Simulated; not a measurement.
# LuMn2Si2, r2SCAN: a self-consistent calculation at fixed positions

Program: an electronic-structure code (development build), plane waves with its own PAW datasets. The cell is a known structure type with other elements put in, then strained and with its atoms displaced. It was generated, and needn't be a real material.

## Input

Lengths are in Å, energies in eV and positions fractional. Keys for the starting density, mixing and convergence are left out.

```yaml
crystal:
  lattice:
    - [-0.020455, 3.951042, 0.017152]
    - [3.942278, -0.020455, -0.008298]
    - [1.971826, 1.942732, -5.212383]
  atoms:
    - { symbol: Lu, position: [0.054774, 0.042447, 0.007653] }
    - { symbol: Mn, position: [0.767407, 0.239366, 0.47014] }
    - { symbol: Mn, position: [0.296368, 0.768548, 0.477828] }
    - { symbol: Si, position: [0.348208, 0.360864, 0.246727] }
    - { symbol: Si, position: [0.597882, 0.595939, 0.814524] }
kpoints:
  mp_grid: { grid: [5, 5, 4], shift: [0.0, 0.5, 0.0] }
magnetization:
  spin_polarized: false
scf:
  occupations: { method: fermi_dirac, width: 0.0414 }
  lower_state_search: "off"
hamiltonian:
  pseudopotentials: { kind: paw }
  xc: r2scan
basis:
  ecutwfc: 500
```

## Result

- Free energy: -23829.6039 eV per cell, -4765.9208 eV per atom (its zero depends on the PAW datasets)
- Energy extrapolated to zero smearing: -23829.5813 eV per cell
- Valence electrons: 63
- k-points at the start of the run: 51
- Spin: not polarised

Electrons near each atom are the smooth valence density's integral over a sphere (radii in Å: Lu 1.40, Mn 1.40, Si 1.40). The spheres may overlap, only waves up to 11 Å⁻¹ are summed, and the values aren't ionic charges.

| Atom | Electrons |
|---|---|
| Lu 1 | 22.91 |
| Mn 2 | 14.71 |
| Mn 3 | 14.67 |
| Si 4 | 4.14 |
| Si 5 | 3.58 |

Long-wave Fourier components of the smooth valence density, as the integral over the cell of the density times exp(-iG·r), in electrons:

| h k l | d, Å | Re | Im |
|---|---|---|---|
| 0 0 1 | 5.217 | -3.33 | -5.59 |
| 1 0 0 | 3.705 | 13.5 | -6.53 |
| 0 1 1 | 3.693 | 12.6 | -6.17 |
| 1 0 1 | 3.684 | 17.4 | -7.37 |
| 0 1 0 | 3.683 | 18.0 | -5.51 |
| 1 -1 0 | 2.805 | -1.39 | 2.31 |
| 1 1 1 | 2.776 | -4.75 | -8.61 |
| 1 0 -1 | 2.622 | 16.9 | -4.76 |
| 0 1 2 | 2.613 | 17.7 | -4.91 |
| 0 0 2 | 2.608 | 32.2 | 5.12 |
| 0 1 -1 | 2.603 | 14.6 | -2.92 |
| 1 0 2 | 2.599 | 12.0 | -7.10 |
| 1 -1 -1 | 2.480 | 32.4 | -6.46 |
| 1 -1 1 | 2.461 | 33.2 | -2.15 |

This state isn't known to be the ground state. Spin polarisation was switched off, and a magnetic state may lie much lower.
